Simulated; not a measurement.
# Ga4Cl8H4, r2SCAN: a self-consistent calculation at fixed positions

Program: an electronic-structure code (development build), plane waves with its own PAW datasets. The cell is strained, with displaced atoms. It was generated, and needn't be a real material.

## Input

Lengths are in Å, energies in eV and positions fractional. Keys for the starting density, mixing and convergence are left out.

```yaml
crystal:
  lattice:
    - [6.180333, -0.002356, -0.001907]
    - [3.092433, -5.93271, -0.00113]
    - [0.608246, -0.000524, -9.833088]
  atoms:
    - { symbol: Ga, position: [0.326201, 0.744186, 0.420529] }
    - { symbol: Ga, position: [0.926228, 0.73254, 0.078245] }
    - { symbol: Ga, position: [0.670878, 0.264685, 0.578236] }
    - { symbol: Ga, position: [0.074315, 0.258627, 0.91945] }
    - { symbol: Cl, position: [0.964715, 0.782328, 0.41827] }
    - { symbol: Cl, position: [0.261031, 0.771807, 0.082254] }
    - { symbol: Cl, position: [0.033338, 0.232993, 0.579258] }
    - { symbol: Cl, position: [0.747365, 0.220277, 0.922874] }
    - { symbol: Cl, position: [0.445502, 0.636549, 0.643478] }
    - { symbol: Cl, position: [0.912937, 0.637474, 0.856498] }
    - { symbol: Cl, position: [0.567356, 0.361846, 0.357406] }
    - { symbol: Cl, position: [0.081445, 0.360838, 0.140288] }
    - { symbol: H, position: [0.420708, 0.874368, 0.36959] }
    - { symbol: H, position: [0.69886, 0.880614, 0.131063] }
    - { symbol: H, position: [0.581293, 0.114966, 0.632874] }
    - { symbol: H, position: [0.296635, 0.120375, 0.865916] }
kpoints:
  mp_grid: { grid: [4, 3, 2], shift: [0.0, 0.5, 0.0] }
magnetization:
  spin_polarized: false
scf:
  occupations: { method: fermi_dirac }
  lower_state_search: "off"
hamiltonian:
  pseudopotentials: { kind: paw }
  xc: r2scan
basis:
  ecutwfc: 500
```

## Result

- Free energy: -23906.1077 eV per cell, -1494.1317 eV per atom (its zero depends on the PAW datasets)
- Energy extrapolated to zero smearing: -23906.1077 eV per cell
- Valence electrons: 112
- k-points at the start of the run: 14
- Spin: not polarised

Electrons near each atom are the smooth valence density's integral over a sphere (radii in Å: Ga 1.40, Cl 1.28, H 0.66). The spheres may overlap, only waves up to 11 Å⁻¹ are summed, and the values aren't ionic charges.

| Atom | Electrons |
|---|---|
| Ga 1 | 12.52 |
| Ga 2 | 12.47 |
| Ga 3 | 12.47 |
| Ga 4 | 12.54 |
| Cl 5 | 6.28 |
| Cl 6 | 6.24 |
| Cl 7 | 6.27 |
| Cl 8 | 6.27 |
| Cl 9 | 6.27 |
| Cl 10 | 6.27 |
| Cl 11 | 6.27 |
| Cl 12 | 6.28 |
| H 13 | 0.81 |
| H 14 | 0.78 |
| H 15 | 0.73 |
| H 16 | 0.81 |

Long-wave Fourier components of the smooth valence density, as its integral over the cell times exp(-iG·r), in electrons:

| h k l | d, Å | Re | Im |
|---|---|---|---|
| 0 0 1 | 9.833 | 0.06 | -0.07 |
| 0 1 0 | 5.931 | -12.1 | -0.10 |
| 1 1 0 | 5.474 | 16.6 | -1.31 |
| 1 0 0 | 5.471 | 17.4 | 0.56 |
| 0 1 1 | 5.079 | 19.9 | -0.20 |
| 0 1 -1 | 5.079 | -20.4 | 0.30 |
| 0 0 2 | 4.916 | 30.4 | 0.12 |
| 1 1 1 | 4.899 | -21.1 | -0.31 |
| 1 0 1 | 4.897 | 20.1 | -0.10 |
| 1 1 -1 | 4.675 | -39.1 | 0.65 |
| 1 0 -1 | 4.673 | 37.5 | -0.11 |
| 0 1 2 | 3.785 | 2.12 | 1.03 |
| 0 1 -2 | 3.785 | 2.21 | -1.82 |
| 1 1 2 | 3.762 | 16.4 | 0.47 |

This state isn't known to be the ground state.
